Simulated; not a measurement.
# RuNaS2, r2SCANh: a self-consistent calculation at fixed positions

Program: an electronic-structure code (development build), plane waves with its own PAW datasets. The cell is a known structure type with other elements put in, then strained and with its atoms displaced. It was generated, and needn't be a real material.

## Input

Lengths are in Å, energies in eV and positions fractional. Keys for the starting density, mixing and convergence are left out.

```yaml
crystal:
  lattice:
    - [1.808976, 3.223001, 0.037915]
    - [-1.92828, 3.291881, -0.038066]
    - [0.172232, -2.17178, 6.520145]
  atoms:
    - { symbol: Ru, position: [0.004412, 0.998305, 0.989311] }
    - { symbol: Na, position: [0.469817, 0.472135, 0.490478] }
    - { symbol: S, position: [0.262215, 0.279019, 0.768129] }
    - { symbol: S, position: [0.753304, 0.727706, 0.218827] }
kpoints:
  mp_grid: { grid: [3, 3, 2], shift: [0, 0, 0] }
magnetization:
  spin_polarized: false
scf:
  occupations: { method: gaussian, width: 0.1054 }
hamiltonian:
  pseudopotentials: { kind: paw }
  xc: r2scanh
basis:
  ecutwfc: 500
```

## Result

The hybrid ran on the mesh above. Its free energy and density were then corrected to a 6×6×3 mesh, by adding the change that an r2SCAN run showed between the two meshes.

- Free energy: -9191.7267 eV per cell, -2297.9317 eV per atom (its zero depends on the PAW datasets)
- Valence electrons: 37
- k-points at the start of the run: 10
- Spin: not polarised

Electrons near each atom are the smooth valence density's integral over a sphere (radii in Å: Ru 1.40, Na 1.40, S 1.32). The spheres may overlap, only waves up to 11 Å⁻¹ are summed, and the values aren't ionic charges.

| Atom | Electrons |
|---|---|
| Ru 1 | 14.69 |
| Na 2 | 8.32 |
| S 3 | 5.28 |
| S 4 | 5.26 |

Long-wave Fourier components of the smooth valence density, as its integral over the cell times exp(-iG·r), in electrons:

| h k l | d, Å | Re | Im |
|---|---|---|---|
| 0 0 1 | 6.516 | 7.52 | 0.52 |
| 0 0 2 | 3.258 | 11.3 | 1.74 |
| 0 1 0 | 3.227 | 2.48 | -1.07 |
| 1 1 -1 | 3.211 | 3.84 | -2.95 |
| 1 0 0 | 3.165 | 3.22 | -1.56 |
| 0 1 -1 | 3.153 | 11.0 | 0.58 |
| 1 1 0 | 3.090 | 10.7 | 2.64 |
| 1 0 -1 | 3.000 | 11.0 | 0.43 |
| 1 0 1 | 2.715 | 19.1 | 1.89 |
| 1 1 -2 | 2.708 | 18.9 | -0.40 |
| 0 1 1 | 2.686 | 18.6 | 2.22 |
| 0 1 -2 | 2.563 | 1.38 | -1.30 |
| 1 1 1 | 2.503 | 1.22 | -2.09 |
| 1 0 -2 | 2.429 | 0.71 | -1.56 |

This state isn't known to be the ground state.
